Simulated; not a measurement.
# Ir2Sn8Li2, PBE: a self-consistent calculation at fixed positions

Program: an electronic-structure code (development build), plane waves with its own PAW datasets. The cell is disordered. It was generated, and needn't be a real material.

## Input

Lengths are in Å, energies in eV and positions fractional. Keys for the starting density, mixing and convergence are left out.

```yaml
crystal:
  lattice:
    - [5.717978, -0.201442, 0.494842]
    - [-1.120527, 5.548254, 0.127109]
    - [1.143811, 0.235379, 7.896444]
  atoms:
    - { symbol: Ir, position: [0.283045, 0.261377, 0.351382] }
    - { symbol: Ir, position: [0.737672, 0.555539, 0.606815] }
    - { symbol: Sn, position: [0.189003, 0.144228, 0.029069] }
    - { symbol: Sn, position: [0.125703, 0.846819, 0.762043] }
    - { symbol: Sn, position: [0.168548, 0.627651, 0.06282] }
    - { symbol: Sn, position: [0.616078, 0.539151, 0.06845] }
    - { symbol: Sn, position: [0.841097, 0.058111, 0.595134] }
    - { symbol: Sn, position: [0.938245, 0.350093, 0.841551] }
    - { symbol: Sn, position: [0.591786, 0.014887, 0.090875] }
    - { symbol: Sn, position: [0.80167, 0.313483, 0.30862] }
    - { symbol: Li, position: [0.456131, 0.830974, 0.466172] }
    - { symbol: Li, position: [0.908672, 0.842757, 0.302369] }
kpoints:
  mp_grid: { grid: [4, 4, 3], shift: [0.0, 0.0, 0.5] }
magnetization:
  spin_polarized: false
scf:
  occupations: { method: fermi_dirac, width: 0.0721 }
  lower_state_search: "off"
hamiltonian:
  pseudopotentials: { kind: paw }
  xc: pbe
basis:
  ecutwfc: 420
```

## Result

- Free energy: -72465.1927 eV per cell, -6038.7661 eV per atom (its zero depends on the PAW datasets)
- Energy extrapolated to zero smearing: -72465.1422 eV per cell
- Valence electrons: 152
- k-points at the start of the run: 26
- Spin: not polarised

Electrons near each atom are the smooth valence density's integral over a sphere (radii in Å: Ir 1.40, Sn 1.40, Li 1.40). The spheres may overlap, only waves up to 11 Å⁻¹ are summed, and the values aren't ionic charges.

| Atom | Electrons |
|---|---|
| Ir 1 | 15.84 |
| Ir 2 | 15.78 |
| Sn 3 | 12.59 |
| Sn 4 | 12.40 |
| Sn 5 | 12.62 |
| Sn 6 | 12.58 |
| Sn 7 | 12.47 |
| Sn 8 | 12.63 |
| Sn 9 | 12.55 |
| Sn 10 | 12.52 |
| Li 11 | 2.72 |
| Li 12 | 3.03 |

Long-wave Fourier components of the smooth valence density, as its integral over the cell times exp(-iG·r), in electrons:

| h k l | d, Å | Re | Im |
|---|---|---|---|
| 0 0 1 | 7.750 | 14.0 | -6.69 |
| 0 1 0 | 5.493 | -6.51 | -18.9 |
| 1 0 0 | 5.428 | 16.0 | 10.9 |
| 1 0 1 | 5.048 | -11.1 | 2.71 |
| 0 1 1 | 4.659 | -19.8 | 6.89 |
| 1 -1 0 | 4.432 | -0.24 | -8.74 |
| 0 1 -1 | 4.324 | 15.9 | 2.64 |
| 1 -1 1 | 4.085 | -7.04 | -1.38 |
| 1 0 -1 | 4.019 | 5.89 | -37.8 |
| 0 0 2 | 3.875 | 8.72 | -17.0 |
| 1 -1 -1 | 3.647 | -16.7 | 5.71 |
| 1 0 2 | 3.584 | 7.05 | 11.4 |
| 1 1 0 | 3.466 | 2.57 | -16.7 |
| 1 1 1 | 3.433 | 6.69 | 12.4 |

This state isn't known to be the ground state.
